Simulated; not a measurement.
# Mo8Sc4, PBE: a self-consistent calculation at fixed positions

Program: an electronic-structure code (development build), plane waves with its own PAW datasets. The cell is a known structure type with other elements put in, at an estimated volume. It was generated, and needn't be a real material.

## Input

Lengths are in Å, energies in eV and positions fractional. Keys for the starting density, mixing and convergence are left out.

```yaml
crystal:
  lattice:
    - [5.47625, 0.0, 0.0]
    - [-2.738125, 4.742574, 0.0]
    - [0.0, 0.0, 8.888358]
  atoms:
    - { symbol: Mo, position: [0.833, 0.666, 0.25] }
    - { symbol: Mo, position: [0.167, 0.833, 0.75] }
    - { symbol: Mo, position: [0.334, 0.167, 0.25] }
    - { symbol: Mo, position: [0.167, 0.334, 0.75] }
    - { symbol: Mo, position: [0.833, 0.167, 0.25] }
    - { symbol: Mo, position: [0.666, 0.833, 0.75] }
    - { symbol: Mo, position: [0.0, 0.0, 0.0] }
    - { symbol: Mo, position: [0.0, 0.0, 0.5] }
    - { symbol: Sc, position: [0.3333, 0.6667, 0.0625] }
    - { symbol: Sc, position: [0.6666, 0.3333, 0.5625] }
    - { symbol: Sc, position: [0.3333, 0.6667, 0.4375] }
    - { symbol: Sc, position: [0.6667, 0.3334, 0.9375] }
kpoints:
  mp_grid: { grid: [4, 4, 2], shift: [0.0, 0.0, 0.5] }
magnetization:
  spin_polarized: false
scf:
  occupations: { method: fermi_dirac, width: 0.0264 }
  lower_state_search: "off"
hamiltonian:
  pseudopotentials: { kind: paw }
  xc: pbe
basis:
  ecutwfc: 420
```

## Result

- Free energy: -48190.9546 eV per cell, -4015.9129 eV per atom (its zero depends on the PAW datasets)
- Energy extrapolated to zero smearing: -48190.9326 eV per cell
- Valence electrons: 156
- k-points at the start of the run: 10
- Spin: not polarised

Electrons near each atom are the smooth valence density's integral over a sphere (radii in Å: Mo 1.40, Sc 1.40). The spheres may overlap, only waves up to 11 Å⁻¹ are summed, and the values aren't ionic charges.

| Atom | Electrons |
|---|---|
| Mo 1 | 12.70 |
| Mo 2 | 12.70 |
| Mo 3 | 12.70 |
| Mo 4 | 12.70 |
| Mo 5 | 12.70 |
| Mo 6 | 12.70 |
| Mo 7 | 12.72 |
| Mo 8 | 12.72 |
| Sc 9 | 9.47 |
| Sc 10 | 9.47 |
| Sc 11 | 9.47 |
| Sc 12 | 9.47 |

Long-wave Fourier components of the smooth valence density, as its integral over the cell times exp(-iG·r), in electrons:

| h k l | d, Å | Re | Im |
|---|---|---|---|
| 1 0 0 | 4.743 | 15.4 | 0.00 |
| 0 1 0 | 4.743 | 15.4 | 0.00 |
| 1 -1 0 | 4.743 | 15.3 | -0.01 |
| 0 0 2 | 4.444 | -18.6 | 0.00 |
| 0 1 1 | 4.184 | -7.05 | 0.00 |
| 0 1 -1 | 4.184 | 7.04 | 0.00 |
| 1 0 1 | 4.184 | 7.05 | 0.00 |
| 1 0 -1 | 4.184 | -7.04 | 0.00 |
| 1 -1 1 | 4.184 | -7.04 | 0.00 |
| 1 -1 -1 | 4.184 | 7.04 | 0.00 |
| 0 1 2 | 3.243 | -1.04 | 0.00 |
| 0 1 -2 | 3.243 | -1.04 | 0.00 |
| 1 0 2 | 3.243 | -1.04 | 0.00 |
| 1 0 -2 | 3.243 | -1.04 | 0.00 |

This state isn't known to be the ground state.
